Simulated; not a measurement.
# Au6S8Si2, PBE: a self-consistent calculation at fixed positions

Program: an electronic-structure code (development build), plane waves with its own PAW datasets. The cell is a known structure type with other elements put in, at an estimated volume. It was generated, and needn't be a real material.

## Input

Lengths are in Å, energies in eV and positions fractional. Keys for the starting density, mixing and convergence are left out.

```yaml
crystal:
  lattice:
    - [7.585374, 0.0, 0.0]
    - [0.0, 6.805317, 0.0]
    - [0.0, 0.0, 6.452578]
  atoms:
    - { symbol: Au, position: [0.5, 0.6452, 0.3811] }
    - { symbol: Au, position: [0.0, 0.3548, 0.8811] }
    - { symbol: Au, position: [0.77154, 0.20168, 0.43117] }
    - { symbol: Au, position: [0.72846, 0.79832, 0.93117] }
    - { symbol: Au, position: [0.22846, 0.20168, 0.43117] }
    - { symbol: Au, position: [0.27154, 0.79832, 0.93117] }
    - { symbol: S, position: [0.7809, 0.8416, 0.3091] }
    - { symbol: S, position: [0.7191, 0.1584, 0.8091] }
    - { symbol: S, position: [0.2191, 0.8416, 0.3091] }
    - { symbol: S, position: [0.2809, 0.1584, 0.8091] }
    - { symbol: S, position: [0.0, 0.6922, 0.7205] }
    - { symbol: S, position: [0.5, 0.3078, 0.2205] }
    - { symbol: S, position: [0.0, 0.421, 0.2782] }
    - { symbol: S, position: [0.5, 0.579, 0.7782] }
    - { symbol: Si, position: [0.0, 0.6953, 0.4049] }
    - { symbol: Si, position: [0.5, 0.3047, 0.9049] }
kpoints:
  mp_grid: { grid: [3, 3, 3], shift: [0.5, 0.0, 0.0] }
magnetization:
  spin_polarized: false
scf:
  occupations: { method: methfessel_paxton, width: 0.0599 }
  lower_state_search: "off"
hamiltonian:
  pseudopotentials: { kind: paw }
  xc: pbe
basis:
  ecutwfc: 420
```

## Result

- Free energy: -87384.4160 eV per cell, -5461.5260 eV per atom (its zero depends on the PAW datasets)
- Energy extrapolated to zero smearing: -87384.4164 eV per cell
- Valence electrons: 170
- k-points at the start of the run: 8
- Spin: not polarised

Electrons near each atom are the smooth valence density's integral over a sphere (radii in Å: Au 1.40, S 1.32, Si 1.40). The spheres may overlap, only waves up to 11 Å⁻¹ are summed, and the values aren't ionic charges.

| Atom | Electrons |
|---|---|
| Au 1 | 17.76 |
| Au 2 | 17.76 |
| Au 3 | 17.79 |
| Au 4 | 17.79 |
| Au 5 | 17.79 |
| Au 6 | 17.79 |
| S 7 | 5.54 |
| S 8 | 5.54 |
| S 9 | 5.54 |
| S 10 | 5.54 |
| S 11 | 5.53 |
| S 12 | 5.53 |
| S 13 | 5.55 |
| S 14 | 5.55 |
| Si 15 | 4.67 |
| Si 16 | 4.67 |

Long-wave Fourier components of the smooth valence density, as its integral over the cell times exp(-iG·r), in electrons:

| h k l | d, Å | Re | Im |
|---|---|---|---|
| 0 1 0 | 6.805 | -4.06 | 0.00 |
| 1 1 0 | 5.066 | 0.00 | -21.5 |
| 1 -1 0 | 5.066 | 0.00 | 21.5 |
| 1 0 1 | 4.915 | 6.92 | 11.9 |
| 1 0 -1 | 4.915 | 6.92 | -11.9 |
| 0 1 1 | 4.682 | -4.13 | 25.9 |
| 0 1 -1 | 4.682 | 4.13 | 25.9 |
| 1 1 1 | 3.984 | -12.7 | -9.77 |
| 1 1 -1 | 3.984 | -12.7 | 9.77 |
| 1 -1 1 | 3.984 | -12.7 | -9.77 |
| 1 -1 -1 | 3.984 | -12.7 | 9.77 |
| 2 0 0 | 3.793 | -21.2 | 0.00 |
| 0 2 0 | 3.403 | -57.4 | 0.00 |
| 2 1 0 | 3.313 | -44.4 | 0.00 |

This state isn't known to be the ground state.
